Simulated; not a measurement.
# Sm2S4, r2SCAN: a self-consistent calculation at fixed positions

Program: an electronic-structure code (development build), plane waves with its own PAW datasets. The cell is a known structure type with other elements put in, at an estimated volume. It was generated, and needn't be a real material.

## Input

Lengths are in Å, energies in eV and positions fractional. Keys for the starting density, mixing and convergence are left out.

```yaml
crystal:
  lattice:
    - [4.04463439, 0.0, 0.0]
    - [0.0, 4.04463439, 0.0]
    - [0.0, 0.0, 8.16722729]
  atoms:
    - { symbol: Sm, position: [0.0, 0.0, 0.018] }
    - { symbol: Sm, position: [0.5, 0.5, 0.482] }
    - { symbol: S, position: [0.0, 0.0, 0.385] }
    - { symbol: S, position: [0.5, 0.5, 0.115] }
    - { symbol: S, position: [0.5, 0.0, 0.75] }
    - { symbol: S, position: [0.0, 0.5, 0.75] }
kpoints:
  mp_grid: { grid: [5, 5, 3], shift: [0.0, 0.0, 0.5] }
magnetization:
  spin_polarized: true
scf:
  occupations: { method: fermi_dirac }
hamiltonian:
  pseudopotentials: { kind: paw }
  xc: r2scan
basis:
  ecutwfc: 500
```

## Result

- Free energy: -20150.0869 eV per cell, -3358.3478 eV per atom (its zero depends on the PAW datasets)
- Energy extrapolated to zero smearing: -20150.0235 eV per cell
- Valence electrons: 56
- k-points at the start of the run: 38 (the crystal's symmetry wasn't imposed)
- Spin: collinear
- Total spin moment of the cell: about 10.3 μB

Electrons near each atom are the smooth valence density's integral over a sphere (radii in Å: Sm 1.40, S 1.32). The spheres may overlap, only waves up to 11 Å⁻¹ are summed, and the values aren't ionic charges. The spin moments are the program's own, from other spheres that don't overlap.

| Atom | Electrons | Spin moment, μB |
|---|---|---|
| Sm 1 | 13.55 | 5.26 |
| Sm 2 | 13.55 | 5.26 |
| S 3 | 5.34 | -0.16 |
| S 4 | 5.34 | -0.16 |
| S 5 | 5.15 | -0.02 |
| S 6 | 5.15 | -0.02 |

Long-wave Fourier components of the smooth valence density, as the integral over the cell of the density times exp(-iG·r), in electrons:

| h k l | d, Å | Re | Im |
|---|---|---|---|
| 0 0 1 | 8.167 | 0.00 | 0.28 |
| 0 0 2 | 4.084 | 14.8 | 0.00 |
| 0 1 1 | 3.624 | 14.8 | 0.00 |
| 0 1 -1 | 3.624 | 14.8 | 0.00 |
| 1 0 1 | 3.624 | 14.8 | 0.00 |
| 1 0 -1 | 3.624 | 14.8 | 0.00 |
| 0 1 2 | 2.874 | 0.00 | 1.23 |
| 0 1 -2 | 2.874 | 0.00 | -1.23 |
| 1 0 2 | 2.874 | 0.00 | 1.23 |
| 1 0 -2 | 2.874 | 0.00 | -1.23 |
| 1 1 0 | 2.860 | 16.6 | 0.00 |
| 1 -1 0 | 2.860 | 16.6 | 0.00 |
| 0 0 3 | 2.722 | 0.00 | -12.8 |
| 1 1 1 | 2.699 | 0.00 | -8.82 |

This state isn't known to be the ground state. An open f shell has many self-consistent states, and a run often ends in a higher one.
